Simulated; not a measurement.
# Ge4Cd4Li8, PBE: a self-consistent calculation at fixed positions

Program: an electronic-structure code (development build), plane waves with its own PAW datasets. The cell is a known structure type with other elements put in, then strained and with its atoms displaced. It was generated, and needn't be a real material.

## Input

Lengths are in Å, energies in eV and positions fractional. Keys for the starting density, mixing and convergence are left out.

```yaml
crystal:
  lattice:
    - [4.480973, -0.001225, 0.000472]
    - [-2.241547, 3.881619, 0.001571]
    - [-2.239328, 1.30097, 14.372906]
  atoms:
    - { symbol: Ge, position: [0.294351, 0.720179, 0.849218] }
    - { symbol: Ge, position: [0.722868, 0.290726, 0.150975] }
    - { symbol: Ge, position: [0.523778, 0.475515, 0.587433] }
    - { symbol: Ge, position: [0.474091, 0.535986, 0.41284] }
    - { symbol: Cd, position: [0.968531, 0.038478, 0.889754] }
    - { symbol: Cd, position: [0.042675, 0.962662, 0.10811] }
    - { symbol: Cd, position: [0.213637, 0.781273, 0.657121] }
    - { symbol: Cd, position: [0.770214, 0.219544, 0.333042] }
    - { symbol: Li, position: [0.593992, 0.390729, 0.7752] }
    - { symbol: Li, position: [0.416565, 0.608339, 0.218981] }
    - { symbol: Li, position: [0.910125, 0.098629, 0.715033] }
    - { symbol: Li, position: [0.113142, 0.910193, 0.288121] }
    - { symbol: Li, position: [0.155358, 0.848985, 0.477632] }
    - { symbol: Li, position: [0.848075, 0.157864, 0.526703] }
    - { symbol: Li, position: [0.349243, 0.65265, 0.037301] }
    - { symbol: Li, position: [0.657161, 0.342763, 0.9683] }
kpoints:
  mp_grid: { grid: [5, 5, 2], shift: [0.0, 0.0, 0.0] }
magnetization:
  spin_polarized: false
scf:
  occupations: { method: fermi_dirac }
  lower_state_search: "off"
hamiltonian:
  pseudopotentials: { kind: paw }
  xc: pbe
basis:
  ecutwfc: 420
```

## Result

- Free energy: -51838.4698 eV per cell, -3239.9044 eV per atom (its zero depends on the PAW datasets)
- Energy extrapolated to zero smearing: -51838.4172 eV per cell
- Valence electrons: 160
- k-points at the start of the run: 26
- Spin: not polarised

Electrons near each atom are the smooth valence density's integral over a sphere (radii in Å: Ge 1.40, Cd 1.40, Li 1.40). The spheres may overlap, only waves up to 11 Å⁻¹ are summed, and the values aren't ionic charges.

| Atom | Electrons |
|---|---|
| Ge 1 | 13.00 |
| Ge 2 | 13.05 |
| Ge 3 | 13.00 |
| Ge 4 | 12.96 |
| Cd 5 | 18.93 |
| Cd 6 | 18.94 |
| Cd 7 | 18.92 |
| Cd 8 | 18.89 |
| Li 9 | 2.77 |
| Li 10 | 2.79 |
| Li 11 | 2.89 |
| Li 12 | 2.89 |
| Li 13 | 2.83 |
| Li 14 | 2.81 |
| Li 15 | 2.79 |
| Li 16 | 2.78 |

Long-wave Fourier components of the smooth valence density, as its integral over the cell times exp(-iG·r), in electrons:

| h k l | d, Å | Re | Im |
|---|---|---|---|
| 0 0 1 | 14.373 | 2.00 | -0.41 |
| 0 0 2 | 7.186 | -5.57 | -1.32 |
| 0 0 3 | 4.791 | -3.10 | 2.57 |
| 1 -1 -1 | 3.866 | 10.1 | -1.73 |
| 0 1 0 | 3.865 | 10.0 | 0.63 |
| 1 0 0 | 3.864 | 8.87 | -0.79 |
| 0 1 1 | 3.820 | -0.57 | -0.73 |
| 1 -1 0 | 3.820 | -0.66 | -1.21 |
| 1 0 -1 | 3.818 | -1.12 | -0.69 |
| 1 -1 -2 | 3.652 | 60.8 | -0.45 |
| 1 0 1 | 3.651 | 59.6 | 1.13 |
| 0 1 -1 | 3.651 | 58.6 | -1.96 |
| 0 0 4 | 3.593 | -63.2 | -3.11 |
| 0 1 2 | 3.540 | 5.26 | 2.96 |

This state isn't known to be the ground state.
